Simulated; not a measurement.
# Zn2P2S6, PBE: a self-consistent calculation at fixed positions

Program: an electronic-structure code (development build), plane waves with its own PAW datasets. The cell is a known structure type with other elements put in, then strained and with its atoms displaced. It was generated, and needn't be a real material.

## Input

Lengths are in Å, energies in eV and positions fractional. Keys for the starting density, mixing and convergence are left out.

```yaml
crystal:
  lattice:
    - [3.076773, 5.326044, 0.023542]
    - [-3.069027, 5.321572, -0.093139]
    - [-2.949816, 1.730421, 6.342309]
  atoms:
    - { symbol: Zn, position: [0.315081, 0.3314, 0.992223] }
    - { symbol: Zn, position: [0.717181, 0.636594, 0.995513] }
    - { symbol: P, position: [0.040565, 0.864247, 0.158275] }
    - { symbol: P, position: [0.964576, 0.093765, 0.84989] }
    - { symbol: S, position: [0.768527, 0.116736, 0.255969] }
    - { symbol: S, position: [0.068958, 0.525018, 0.256069] }
    - { symbol: S, position: [0.389502, 0.839193, 0.29105] }
    - { symbol: S, position: [0.23373, 0.854213, 0.753647] }
    - { symbol: S, position: [0.951086, 0.486103, 0.744327] }
    - { symbol: S, position: [0.618518, 0.139656, 0.744345] }
kpoints:
  mp_grid: { grid: [4, 4, 3], shift: [0.5, 0.0, 0.0] }
magnetization:
  spin_polarized: false
scf:
  occupations: { method: fermi_dirac }
  lower_state_search: "off"
hamiltonian:
  pseudopotentials: { kind: paw }
  xc: pbe
basis:
  ecutwfc: 420
```

## Result

- Free energy: -13563.4886 eV per cell, -1356.3489 eV per atom (its zero depends on the PAW datasets)
- Energy extrapolated to zero smearing: -13563.4885 eV per cell
- Valence electrons: 70
- k-points at the start of the run: 24
- Spin: not polarised

Electrons near each atom are the smooth valence density's integral over a sphere (radii in Å: Zn 1.40, P 1.39, S 1.32). The spheres may overlap, only waves up to 11 Å⁻¹ are summed, and the values aren't ionic charges.

| Atom | Electrons |
|---|---|
| Zn 1 | 11.01 |
| Zn 2 | 10.97 |
| P 3 | 5.97 |
| P 4 | 5.64 |
| S 5 | 5.44 |
| S 6 | 5.69 |
| S 7 | 5.18 |
| S 8 | 5.50 |
| S 9 | 5.33 |
| S 10 | 5.33 |

Long-wave Fourier components of the smooth valence density, as its integral over the cell times exp(-iG·r), in electrons:

| h k l | d, Å | Re | Im |
|---|---|---|---|
| 0 0 1 | 6.408 | 24.1 | 0.78 |
| 1 0 0 | 5.167 | 2.90 | 0.14 |
| 1 1 0 | 5.148 | -6.30 | 2.13 |
| 0 1 1 | 5.073 | -3.83 | -1.70 |
| 0 1 0 | 4.732 | -4.33 | 0.68 |
| 1 1 1 | 4.631 | -6.16 | 0.48 |
| 1 0 -1 | 4.607 | -0.81 | 1.09 |
| 1 0 1 | 3.615 | -3.19 | 0.67 |
| 1 1 -1 | 3.591 | -10.9 | 1.38 |
| 0 1 2 | 3.497 | -11.5 | -1.31 |
| 0 0 2 | 3.204 | -0.89 | 2.98 |
| 0 1 -1 | 3.176 | -11.8 | -1.06 |
| 1 1 2 | 3.098 | -8.88 | -1.55 |
| 1 0 -2 | 3.079 | -8.70 | 1.79 |

This state isn't known to be the ground state.
